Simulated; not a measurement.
# Sr3Be2O8, r2SCAN: a self-consistent calculation at fixed positions

Program: an electronic-structure code (development build), plane waves with its own PAW datasets. The cell is a known structure type with other elements put in, at an estimated volume, with no exact symmetry. It was generated, and needn't be a real material.

## Input

Lengths are in Å, energies in eV and positions fractional. Keys for the starting density, mixing and convergence are left out.

```yaml
crystal:
  lattice:
    - [2.76687988, 4.75602227, -0.07913693]
    - [-2.71466167, 4.72587506, -0.04052347]
    - [-0.06419868, -3.24435442, 6.68766961]
  atoms:
    - { symbol: Sr, position: [0.016281, 0.986478, 0.017953] }
    - { symbol: Sr, position: [0.209068, 0.233493, 0.604382] }
    - { symbol: Sr, position: [0.800161, 0.806886, 0.38585] }
    - { symbol: Be, position: [0.376447, 0.393428, 0.204473] }
    - { symbol: Be, position: [0.596816, 0.589076, 0.785535] }
    - { symbol: O, position: [0.310849, 0.335819, 0.977831] }
    - { symbol: O, position: [0.691548, 0.663121, 0.012398] }
    - { symbol: O, position: [0.758086, 0.199661, 0.668346] }
    - { symbol: O, position: [0.736702, 0.733095, 0.700761] }
    - { symbol: O, position: [0.243037, 0.74014, 0.693864] }
    - { symbol: O, position: [0.267638, 0.762348, 0.326848] }
    - { symbol: O, position: [0.7872, 0.248249, 0.317081] }
    - { symbol: O, position: [0.244521, 0.3204, 0.339175] }
kpoints:
  mp_grid: { grid: [4, 4, 3], shift: [0.0, 0.0, 0.0] }
magnetization:
  spin_polarized: false
scf:
  occupations: { method: tetrahedron }
  lower_state_search: "off"
hamiltonian:
  pseudopotentials: { kind: paw }
  xc: r2scan
basis:
  ecutwfc: 500
```

## Result

- Free energy: -15401.0983 eV per cell, -1184.6999 eV per atom (its zero depends on the PAW datasets)
- Valence electrons: 82
- k-points at the start of the run: 26
- Spin: not polarised

Electrons near each atom are the smooth valence density's integral over a sphere (radii in Å: Sr 1.40, Be 1.31, O 0.95). The spheres may overlap, only waves up to 11 Å⁻¹ are summed, and the values aren't ionic charges.

| Atom | Electrons |
|---|---|
| Sr 1 | 7.98 |
| Sr 2 | 8.14 |
| Sr 3 | 8.11 |
| Be 4 | 3.85 |
| Be 5 | 4.18 |
| O 6 | 5.57 |
| O 7 | 5.57 |
| O 8 | 5.47 |
| O 9 | 5.49 |
| O 10 | 5.51 |
| O 11 | 5.50 |
| O 12 | 5.48 |
| O 13 | 5.58 |

Long-wave Fourier components of the smooth valence density, as its integral over the cell times exp(-iG·r), in electrons:

| h k l | d, Å | Re | Im |
|---|---|---|---|
| 0 0 1 | 6.646 | -7.03 | -0.24 |
| 1 1 -1 | 4.637 | 0.32 | -0.23 |
| 1 0 0 | 4.611 | 5.94 | -1.07 |
| 0 1 0 | 4.595 | 1.44 | 0.78 |
| 1 0 -1 | 4.343 | 0.24 | 2.48 |
| 0 1 -1 | 4.269 | 0.60 | 2.27 |
| 1 1 0 | 4.239 | -0.07 | 2.61 |
| 1 1 -2 | 3.478 | -3.30 | 1.65 |
| 0 1 1 | 3.427 | -3.58 | 2.31 |
| 1 0 1 | 3.403 | -2.87 | -1.29 |
| 0 0 2 | 3.323 | -2.52 | 1.35 |
| 1 0 -2 | 3.096 | 1.71 | -1.27 |
| 0 1 -2 | 3.048 | 3.88 | -0.51 |
| 1 1 1 | 3.014 | 3.82 | -3.03 |

This state isn't known to be the ground state.
